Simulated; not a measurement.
# Pr2O2I2Cr, a composed functional +U: a self-consistent calculation at fixed positions

Program: an electronic-structure code (development build), plane waves with its own PAW datasets. The cell is a crystal's, with a point defect. It was generated, and needn't be a real material.

## Input

Lengths are in Å, energies in eV and positions fractional. Keys for the starting density, mixing and convergence are left out.

```yaml
crystal:
  lattice:
    - [4.357401, 0.14685, -0.062945]
    - [0.14685, 4.406981, 0.00278]
    - [-0.141141, 0.006234, 9.565248]
  atoms:
    - { symbol: Pr, position: [0.995762, 0.506775, 0.131869] }
    - { symbol: Pr, position: [0.493021, 0.998334, 0.869867] }
    - { symbol: O, position: [0.003947, 0.003714, 0.995195] }
    - { symbol: O, position: [0.501561, 0.497109, 0.999248] }
    - { symbol: I, position: [0.999898, 0.492436, 0.674002] }
    - { symbol: I, position: [0.50523, 0.997939, 0.328306] }
    - { symbol: Cr, position: [0.551261, 0.551765, 0.481871] }
kpoints:
  mp_grid: { grid: [4, 4, 2], shift: [0.5, 0.0, 0.5] }
magnetization:
  spin_polarized: false
scf:
  occupations: { method: fermi_dirac }
hamiltonian:
  pseudopotentials: { kind: paw }
  xc: { exchange: r2scan, correlation: pbesol }
  hubbard:
    projectors: all-electron-ortho-atomic
    sites:
      - { species: Cr, l: d, u_eff: 3.56 }
      - { species: Pr, l: f, u_eff: 6.53 }
basis:
  ecutwfc: 500
```

## Result

- Free energy: -33518.9889 eV per cell, -4788.4270 eV per atom (its zero depends on the PAW datasets)
- Energy extrapolated to zero smearing: -33518.9849 eV per cell
- Valence electrons: 86
- k-points at the start of the run: 16
- Spin: not polarised

Electrons near each atom are the smooth valence density's integral over a sphere (radii in Å: Pr 1.40, O 0.95, I 1.40, Cr 1.40). The spheres may overlap, only waves up to 11 Å⁻¹ are summed, and the values aren't ionic charges.

| Atom | Electrons |
|---|---|
| Pr 1 | 10.16 |
| Pr 2 | 10.17 |
| O 3 | 5.66 |
| O 4 | 5.66 |
| I 5 | 15.16 |
| I 6 | 15.22 |
| Cr 7 | 13.24 |

Eigenvalues of the Hubbard occupation matrices (for one spin):

- Pr 1 4f: 0.01 0.01 0.01 0.01 0.01 0.02 0.99
- Pr 2 4f: 0.01 0.01 0.01 0.01 0.01 0.02 0.99
- Cr 7 3d: 0.04 0.06 0.79 0.90 0.96

Long-wave Fourier components of the smooth valence density, as its integral over the cell times exp(-iG·r), in electrons:

| h k l | d, Å | Re | Im |
|---|---|---|---|
| 0 0 1 | 9.562 | -0.59 | -1.30 |
| 0 0 2 | 4.781 | 6.03 | 3.33 |
| 0 1 0 | 4.399 | -10.8 | 3.39 |
| 1 0 0 | 4.349 | -10.7 | 3.78 |
| 1 0 -1 | 4.003 | 9.35 | -16.0 |
| 0 1 1 | 4.001 | 11.6 | -12.7 |
| 0 1 -1 | 3.993 | 9.02 | 6.27 |
| 1 0 1 | 3.916 | 11.5 | 8.39 |
| 1 0 -2 | 3.265 | -9.11 | 34.8 |
| 0 1 2 | 3.242 | -9.85 | 31.1 |
| 0 1 -2 | 3.233 | -7.70 | -24.9 |
| 1 1 0 | 3.202 | -15.8 | -6.69 |
| 0 0 3 | 3.187 | 12.0 | -3.11 |
| 1 0 2 | 3.171 | -10.0 | -28.4 |

This state isn't known to be the ground state.
